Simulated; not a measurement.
# Pt3BPr, r2SCAN: a self-consistent calculation at fixed positions

Program: an electronic-structure code (development build), plane waves with its own PAW datasets. The cell is a known structure type with other elements put in, then strained and with its atoms displaced. It was generated, and needn't be a real material.

## Input

Lengths are in Å, energies in eV and positions fractional. Keys for the starting density, mixing and convergence are left out.

```yaml
crystal:
  lattice:
    - [4.409731, 0.016217, -0.009607]
    - [0.016217, 4.387312, 0.006179]
    - [-0.009607, 0.006179, 4.394342]
  atoms:
    - { symbol: Pt, position: [0.965167, 0.46637, 0.532699] }
    - { symbol: Pt, position: [0.430408, 0.018574, 0.479775] }
    - { symbol: Pt, position: [0.516001, 0.454833, 0.04024] }
    - { symbol: B, position: [0.495506, 0.483482, 0.529848] }
    - { symbol: Pr, position: [0.014623, 0.973573, 0.002148] }
kpoints:
  mp_grid: { grid: [4, 4, 4], shift: [0.5, 0.0, 0.0] }
magnetization:
  spin_polarized: false
scf:
  occupations: { method: fermi_dirac }
  lower_state_search: standard
hamiltonian:
  pseudopotentials: { kind: paw }
  xc: r2scan
basis:
  ecutwfc: 500
```

## Result

- Free energy: -44717.7103 eV per cell, -8943.5421 eV per atom (its zero depends on the PAW datasets)
- Energy extrapolated to zero smearing: -44717.5352 eV per cell
- Valence electrons: 70
- k-points at the start of the run: 32
- Spin: not polarised

Electrons near each atom are the smooth valence density's integral over a sphere (radii in Å: Pt 1.40, B 1.15, Pr 1.40). The spheres may overlap, only waves up to 11 Å⁻¹ are summed, and the values aren't ionic charges.

| Atom | Electrons |
|---|---|
| Pt 1 | 17.14 |
| Pt 2 | 17.19 |
| Pt 3 | 17.14 |
| B 4 | 3.17 |
| Pr 5 | 10.43 |

Long-wave Fourier components of the smooth valence density, as its integral over the cell times exp(-iG·r), in electrons:

| h k l | d, Å | Re | Im |
|---|---|---|---|
| 1 0 0 | 4.410 | -6.70 | -2.35 |
| 0 0 1 | 4.394 | -7.73 | -2.15 |
| 0 1 0 | 4.387 | -7.05 | -7.37 |
| 1 1 0 | 3.122 | -2.64 | -5.69 |
| 1 0 -1 | 3.119 | -3.50 | -3.12 |
| 0 1 1 | 3.109 | -4.12 | 0.33 |
| 1 0 1 | 3.106 | -5.17 | 8.92 |
| 0 1 -1 | 3.100 | -3.25 | 2.96 |
| 1 -1 0 | 3.099 | -3.37 | -11.9 |
| 1 1 -1 | 2.546 | 27.9 | 11.1 |
| 1 1 1 | 2.544 | 29.4 | 5.67 |
| 1 -1 -1 | 2.538 | 29.3 | 3.43 |
| 1 -1 1 | 2.526 | 26.2 | -2.28 |
| 2 0 0 | 2.205 | 22.6 | 6.88 |

This state isn't known to be the ground state.
